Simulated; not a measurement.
# Ge2Nb2Na4O8, r2SCAN: a self-consistent calculation at fixed positions

Program: an electronic-structure code (development build), plane waves with its own PAW datasets. The cell is a known structure type with other elements put in, at an estimated volume. It was generated, and needn't be a real material.

## Input

Lengths are in Å, energies in eV and positions fractional. Keys for the starting density, mixing and convergence are left out.

```yaml
crystal:
  lattice:
    - [7.29905, 0.0, 0.0]
    - [0.0, 5.695473, 0.0]
    - [0.006265, 0.0, 5.436305]
  atoms:
    - { symbol: Ge, position: [0.2471, 0.68457, 0.0045] }
    - { symbol: Ge, position: [0.7471, 0.31543, 0.5045] }
    - { symbol: Nb, position: [0.0, 0.18611, 0.0] }
    - { symbol: Nb, position: [0.5, 0.81389, 0.5] }
    - { symbol: Na, position: [0.2504, 0.3202, 0.4891] }
    - { symbol: Na, position: [0.7504, 0.6798, 0.9891] }
    - { symbol: Na, position: [0.9953, 0.8197, 0.4915] }
    - { symbol: Na, position: [0.4953, 0.1803, 0.9915] }
    - { symbol: O, position: [0.222, 0.3841, 0.9235] }
    - { symbol: O, position: [0.722, 0.6159, 0.4235] }
    - { symbol: O, position: [0.2741, 0.7067, 0.33] }
    - { symbol: O, position: [0.7741, 0.2933, 0.83] }
    - { symbol: O, position: [0.0473, 0.8465, 0.9205] }
    - { symbol: O, position: [0.5473, 0.1535, 0.4205] }
    - { symbol: O, position: [0.4515, 0.7933, 0.8629] }
    - { symbol: O, position: [0.9515, 0.2067, 0.3629] }
kpoints:
  mp_grid: { grid: [3, 3, 4], shift: [0.0, 0.0, 0.0] }
magnetization:
  spin_polarized: false
scf:
  occupations: { method: fermi_dirac }
  lower_state_search: "off"
hamiltonian:
  pseudopotentials: { kind: paw }
  xc: r2scan
basis:
  ecutwfc: 500
```

## Result

- Free energy: -28238.9193 eV per cell, -1764.9325 eV per atom (its zero depends on the PAW datasets)
- Energy extrapolated to zero smearing: -28238.7139 eV per cell
- Valence electrons: 138
- k-points at the start of the run: 14
- Spin: not polarised

Electrons near each atom are the smooth valence density's integral over a sphere (radii in Å: Ge 1.40, Nb 1.40, Na 1.40, O 0.95). The spheres may overlap, only waves up to 11 Å⁻¹ are summed, and the values aren't ionic charges.

| Atom | Electrons |
|---|---|
| Ge 1 | 14.74 |
| Ge 2 | 14.74 |
| Nb 3 | 11.79 |
| Nb 4 | 11.79 |
| Na 5 | 8.39 |
| Na 6 | 8.39 |
| Na 7 | 8.42 |
| Na 8 | 8.42 |
| O 9 | 5.80 |
| O 10 | 5.80 |
| O 11 | 5.81 |
| O 12 | 5.81 |
| O 13 | 5.79 |
| O 14 | 5.79 |
| O 15 | 5.80 |
| O 16 | 5.80 |

Long-wave Fourier components of the smooth valence density, as its integral over the cell times exp(-iG·r), in electrons:

| h k l | d, Å | Re | Im |
|---|---|---|---|
| 0 1 0 | 5.696 | -3.54 | 0.00 |
| 1 1 0 | 4.490 | 15.5 | -7.23 |
| 1 -1 0 | 4.490 | -15.5 | 7.23 |
| 1 0 1 | 4.362 | 6.36 | -18.3 |
| 1 0 -1 | 4.357 | 10.5 | -15.5 |
| 0 1 1 | 3.933 | 0.62 | 6.95 |
| 0 1 -1 | 3.933 | -0.62 | 6.95 |
| 2 0 0 | 3.650 | -7.21 | -0.19 |
| 1 1 1 | 3.463 | 2.69 | 4.54 |
| 1 -1 1 | 3.463 | 2.69 | 4.54 |
| 1 1 -1 | 3.461 | 0.66 | 5.70 |
| 1 -1 -1 | 3.461 | 0.66 | 5.70 |
| 2 1 0 | 3.073 | 39.9 | 0.71 |
| 2 -1 0 | 3.073 | 39.9 | 0.71 |

This state isn't known to be the ground state.
